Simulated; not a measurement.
# GeCu2Se4Cd, a composed functional: a self-consistent calculation at fixed positions

Program: an electronic-structure code (development build), plane waves with its own PAW datasets. The cell is disordered. It was generated, and needn't be a real material.

## Input

Lengths are in Å, energies in eV and positions fractional. Keys for the starting density, mixing and convergence are left out.

```yaml
crystal:
  lattice:
    - [6.220436, -0.952342, 1.432503]
    - [-0.162046, 6.274402, 0.82659]
    - [0.011308, 0.880885, 5.042171]
  atoms:
    - { symbol: Ge, position: [0.600516, 0.994867, 0.274343] }
    - { symbol: Cu, position: [0.846671, 0.305503, 0.715624] }
    - { symbol: Cu, position: [0.667416, 0.498712, 0.219448] }
    - { symbol: Se, position: [0.129138, 0.689015, 0.090621] }
    - { symbol: Se, position: [0.864437, 0.855122, 0.682664] }
    - { symbol: Se, position: [0.462411, 0.57968, 0.735246] }
    - { symbol: Se, position: [0.058994, 0.219942, 0.177915] }
    - { symbol: Cd, position: [0.281382, 0.148779, 0.650352] }
kpoints:
  mp_grid: { grid: [3, 3, 4], shift: [0.5, 0.5, 0.5] }
magnetization:
  spin_polarized: false
scf:
  occupations: { method: fermi_dirac }
  lower_state_search: "off"
hamiltonian:
  pseudopotentials: { kind: paw }
  xc: { exchange: r2scan, correlation: pbe }
basis:
  ecutwfc: 500
```

## Result

- Free energy: -47737.1458 eV per cell, -5967.1432 eV per atom (its zero depends on the PAW datasets)
- Energy extrapolated to zero smearing: -47737.0727 eV per cell
- Valence electrons: 136
- k-points at the start of the run: 18
- Spin: not polarised

Electrons near each atom are the smooth valence density's integral over a sphere (radii in Å: Ge 1.40, Cu 1.40, Se 1.40, Cd 1.40). The spheres may overlap, only waves up to 11 Å⁻¹ are summed, and the values aren't ionic charges.

| Atom | Electrons |
|---|---|
| Ge 1 | 12.41 |
| Cu 2 | 17.94 |
| Cu 3 | 17.96 |
| Se 4 | 14.74 |
| Se 5 | 14.75 |
| Se 6 | 14.77 |
| Se 7 | 14.79 |
| Cd 8 | 18.55 |

Long-wave Fourier components of the smooth valence density, as its integral over the cell times exp(-iG·r), in electrons:

| h k l | d, Å | Re | Im |
|---|---|---|---|
| 1 0 0 | 6.183 | 6.55 | 11.4 |
| 0 1 0 | 5.901 | -7.03 | -13.1 |
| 1 -1 0 | 4.814 | 12.0 | -0.88 |
| 0 0 1 | 4.727 | -1.53 | 8.18 |
| 0 1 1 | 4.502 | -9.38 | 14.5 |
| 1 0 1 | 4.316 | 15.2 | -2.50 |
| 1 1 0 | 3.874 | 6.97 | -19.1 |
| 1 1 1 | 3.780 | 9.95 | 10.1 |
| 1 -1 -1 | 3.514 | -9.47 | -11.6 |
| 1 0 -1 | 3.368 | 4.49 | -8.47 |
| 1 -1 1 | 3.248 | -14.3 | 15.3 |
| 0 1 -1 | 3.201 | -17.8 | 5.79 |
| 2 0 0 | 3.091 | -6.34 | -5.38 |
| 2 -1 0 | 3.017 | -12.3 | -3.27 |

This state isn't known to be the ground state.
